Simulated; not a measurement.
# IrScSr2O6, LDA +U with spin-orbit coupling: a self-consistent calculation at fixed positions

Program: an electronic-structure code (development build), plane waves with its own PAW datasets. The cell is a known structure type with other elements put in, at an estimated volume. It was generated, and needn't be a real material.

## Input

Lengths are in Å, energies in eV and positions fractional. Keys for the starting density, mixing and convergence are left out.

```yaml
crystal:
  lattice:
    - [0.0, 4.05022911, 4.05022911]
    - [4.05022911, 0.0, 4.05022911]
    - [4.05022911, 4.05022911, 0.0]
  atoms:
    - { symbol: Ir, position: [0.0, 0.0, 0.0] }
    - { symbol: Sc, position: [0.5, 0.5, 0.5] }
    - { symbol: Sr, position: [0.25, 0.25, 0.25] }
    - { symbol: Sr, position: [0.75, 0.75, 0.75] }
    - { symbol: O, position: [0.76171359, 0.23828641, 0.23828641] }
    - { symbol: O, position: [0.23828641, 0.76171359, 0.76171359] }
    - { symbol: O, position: [0.23828641, 0.76171359, 0.23828641] }
    - { symbol: O, position: [0.76171359, 0.23828641, 0.76171359] }
    - { symbol: O, position: [0.23828641, 0.23828641, 0.76171359] }
    - { symbol: O, position: [0.76171359, 0.76171359, 0.23828641] }
kpoints:
  mp_grid: { grid: [4, 4, 4], shift: [0.0, 0.0, 0.0] }
magnetization:
  noncollinear: true
  spin_orbit: true
scf:
  occupations: { method: fermi_dirac }
hamiltonian:
  pseudopotentials: { kind: paw_fr }
  xc: lda
  hubbard:
    projectors: all-electron-ortho-atomic
    sites: [{ species: Ir, l: d, u: 3.17, j: 0.85 }]
basis:
  ecutwfc: 420
```

## Result

- Free energy: -24012.4914 eV per cell, -2401.2491 eV per atom (its zero depends on the PAW datasets)
- Energy extrapolated to zero smearing: -24012.4611 eV per cell
- Valence electrons: 84
- k-points at the start of the run: 8
- Spin: spinor wavefunctions, with every site's spin moment under 0.01 μB

Electrons near each atom are the smooth valence density's integral over a sphere (radii in Å: Ir 1.40, Sc 1.40, Sr 1.40, O 0.95). The spheres may overlap, only waves up to 11 Å⁻¹ are summed, and the values aren't ionic charges.

| Atom | Electrons |
|---|---|
| Ir 1 | 16.96 |
| Sc 2 | 10.02 |
| Sr 3 | 7.99 |
| Sr 4 | 7.99 |
| O 5 | 5.69 |
| O 6 | 5.69 |
| O 7 | 5.69 |
| O 8 | 5.69 |
| O 9 | 5.69 |
| O 10 | 5.69 |

Eigenvalues of the Hubbard occupation matrices (spin and orbital together):

- Ir 1 5d: 0.47 0.47 0.47 0.47 0.52 0.52 0.96 0.96 0.96 0.96

Long-wave Fourier components of the smooth valence density, as the integral over the cell of the density times exp(-iG·r), in electrons:

| h k l | d, Å | Re | Im |
|---|---|---|---|
| 0 0 1 | 4.677 | 7.13 | 0.00 |
| 0 1 0 | 4.677 | 7.13 | 0.00 |
| 1 0 0 | 4.677 | 7.13 | 0.00 |
| 1 1 1 | 4.677 | 7.13 | 0.00 |
| 0 1 1 | 4.050 | 18.0 | 0.00 |
| 1 0 1 | 4.050 | 18.0 | 0.00 |
| 1 1 0 | 4.050 | 18.0 | 0.00 |
| 0 1 -1 | 2.864 | 15.5 | 0.00 |
| 1 0 -1 | 2.864 | 15.5 | 0.00 |
| 1 1 2 | 2.864 | 15.5 | 0.00 |
| 1 2 1 | 2.864 | 15.5 | 0.00 |
| 1 -1 0 | 2.864 | 15.5 | 0.00 |
| 2 1 1 | 2.864 | 15.5 | 0.00 |
| 0 1 2 | 2.442 | 2.01 | 0.00 |

This state isn't known to be the ground state.
